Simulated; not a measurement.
# Mn4In2, PBE with spin-orbit coupling: a self-consistent calculation at fixed positions

Program: an electronic-structure code (development build), plane waves with its own PAW datasets. The cell is a known structure type with other elements put in, at an estimated volume. It was generated, and needn't be a real material.

## Input

Lengths are in Å, energies in eV and positions fractional. Keys for the starting density, mixing and convergence are left out.

```yaml
crystal:
  lattice:
    - [5.659682, 0.0, 0.0]
    - [0.0, 5.119124, 0.0]
    - [0.0, 0.0, 3.397967]
  atoms:
    - { symbol: Mn, position: [0.65875, 0.25295, 0.0], spin: 4.5, spin_axis: [0.9003, -0.42949, -0.07074] }
    - { symbol: Mn, position: [0.34125, 0.74705, 0.0], spin: 4.5, spin_axis: [0.9003, -0.42949, -0.07074] }
    - { symbol: Mn, position: [0.15875, 0.24705, 0.5], spin: 4.5, spin_axis: [0.9003, -0.42949, -0.07074] }
    - { symbol: Mn, position: [0.84125, 0.75295, 0.5], spin: 4.5, spin_axis: [0.9003, -0.42949, -0.07074] }
    - { symbol: In, position: [0.0, 0.0, 0.0] }
    - { symbol: In, position: [0.5, 0.5, 0.5] }
kpoints:
  mp_grid: { grid: [3, 4, 5], shift: [0.5, 0.5, 0.5] }
magnetization:
  noncollinear: true
  spin_orbit: true
scf:
  occupations: { method: fermi_dirac }
hamiltonian:
  pseudopotentials: { kind: paw_fr }
  xc: pbe
basis:
  ecutwfc: 420
```

## Result

- Free energy: -26784.0545 eV per cell, -4464.0091 eV per atom (its zero depends on the PAW datasets)
- Energy extrapolated to zero smearing: -26783.9593 eV per cell
- Valence electrons: 86
- k-points at the start of the run: 30
- Spin: spinor wavefunctions
- Total spin moment of the cell: about (12.6, -0.5, -0.1) μB

Electrons near each atom are the smooth valence density's integral over a sphere (radii in Å: Mn 1.40, In 1.40). The spheres may overlap, only waves up to 11 Å⁻¹ are summed, and the values aren't ionic charges. The spin moments are the program's own, under a smooth weight round each atom that overlaps its neighbours', so an atom can show some of a neighbour's spin and they needn't add up to the total.

| Atom | Electrons | Spin moment (x, y, z), μB |
|---|---|---|
| Mn 1 | 14.66 | 2.92, -0.12, -0.03 |
| Mn 2 | 14.66 | 2.92, -0.12, -0.03 |
| Mn 3 | 14.66 | 2.92, -0.13, -0.03 |
| Mn 4 | 14.66 | 2.92, -0.13, -0.03 |
| In 5 | 12.54 | 0.13, -0.01, 0.00 |
| In 6 | 12.54 | 0.13, -0.01, 0.00 |

Long-wave Fourier components of the smooth valence density, as its integral over the cell times exp(-iG·r), in electrons:

| h k l | d, Å | Re | Im |
|---|---|---|---|
| 1 1 0 | 3.796 | 18.6 | 0.00 |
| 1 -1 0 | 3.796 | 18.6 | 0.00 |
| 1 0 1 | 2.913 | -7.39 | 0.00 |
| 1 0 -1 | 2.913 | -7.39 | 0.00 |
| 0 1 1 | 2.831 | 13.4 | 0.00 |
| 0 1 -1 | 2.831 | 13.4 | 0.00 |
| 2 0 0 | 2.830 | -2.18 | 0.00 |
| 0 2 0 | 2.560 | -24.4 | 0.00 |
| 1 1 1 | 2.532 | 31.1 | 0.00 |
| 1 1 -1 | 2.532 | 31.1 | 0.00 |
| 1 -1 1 | 2.532 | -31.1 | 0.00 |
| 1 -1 -1 | 2.532 | -31.1 | 0.00 |
| 2 1 0 | 2.477 | -33.1 | 0.00 |
| 2 -1 0 | 2.477 | 33.1 | 0.00 |

This state isn't known to be the ground state.
